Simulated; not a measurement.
# CH3, r2SCAN: a self-consistent calculation at fixed positions

Program: an electronic-structure code (development build), plane waves with its own PAW datasets. The system is an isolated atom, molecule or cluster in a periodic box.

## Input

Lengths are in Å, energies in eV and positions fractional. Keys for the starting density, mixing and convergence are left out.

```yaml
crystal:
  lattice:
    - [9.334312, 0.0, 0.0]
    - [0.0, 9.839965, 0.0]
    - [0.0, 0.0, 9.699209]
  atoms:
    - { symbol: C, position: [0.54927489, 0.533101081, 0.532439833], spin: 1.0 }
    - { symbol: H, position: [0.554577486, 0.429596851, 0.566447896], spin: 0.0 }
    - { symbol: H, position: [0.542483735, 0.536751785, 0.426640417], spin: 0.0 }
    - { symbol: H, position: [0.445422514, 0.570403149, 0.573359583], spin: 0.0 }
kpoints:
  mp_grid: { grid: [1, 1, 1], shift: [0.0, 0.0, 0.0] }
magnetization:
  spin_polarized: true
scf:
  occupations: { method: gaussian, width: 0.1839 }
hamiltonian:
  pseudopotentials: { kind: paw }
  xc: r2scan
basis:
  ecutwfc: 500
```

## Result

- Free energy: -297.8976 eV per cell, -74.4744 eV per atom (its zero depends on the PAW datasets)
- Energy extrapolated to zero smearing: -297.8976 eV per cell
- Valence electrons: 7
- k-points at the start of the run: 1
- Spin: collinear
- Total spin moment of the cell: about 1.0 μB

Electrons near each atom are the smooth valence density's integral over a sphere (radii in Å: C 1.06, H 0.66). The spheres may overlap, only waves up to 11 Å⁻¹ are summed, and the values aren't ionic charges. The spin moments are the program's own, from other spheres that don't overlap.

| Atom | Electrons | Spin moment, μB |
|---|---|---|
| C 1 | 4.25 | 0.16 |
| H 2 | 0.90 | 0.00 |
| H 3 | 0.95 | 0.00 |
| H 4 | 0.85 | 0.00 |

Long-wave Fourier components of the smooth valence density, as its integral over the cell times exp(-iG·r), in electrons:

| h k l | d, Å | Re | Im |
|---|---|---|---|
| 0 1 0 | 9.840 | -6.38 | 1.04 |
| 0 0 1 | 9.699 | -6.31 | 1.18 |
| 1 0 0 | 9.334 | -6.30 | 1.45 |
| 0 1 1 | 6.908 | 5.67 | -1.98 |
| 0 1 -1 | 6.908 | 5.86 | 0.11 |
| 1 1 0 | 6.772 | 5.70 | -2.28 |
| 1 -1 0 | 6.772 | 5.80 | -0.41 |
| 1 0 1 | 6.726 | 5.56 | -2.38 |
| 1 0 -1 | 6.726 | 5.82 | -0.28 |
| 1 1 1 | 5.553 | -4.95 | 3.08 |
| 1 1 -1 | 5.553 | -5.35 | 1.08 |
| 1 -1 1 | 5.553 | -5.22 | 1.25 |
| 1 -1 -1 | 5.553 | -5.28 | -0.47 |
| 0 2 0 | 4.920 | 4.83 | -1.72 |

This state isn't known to be the ground state.
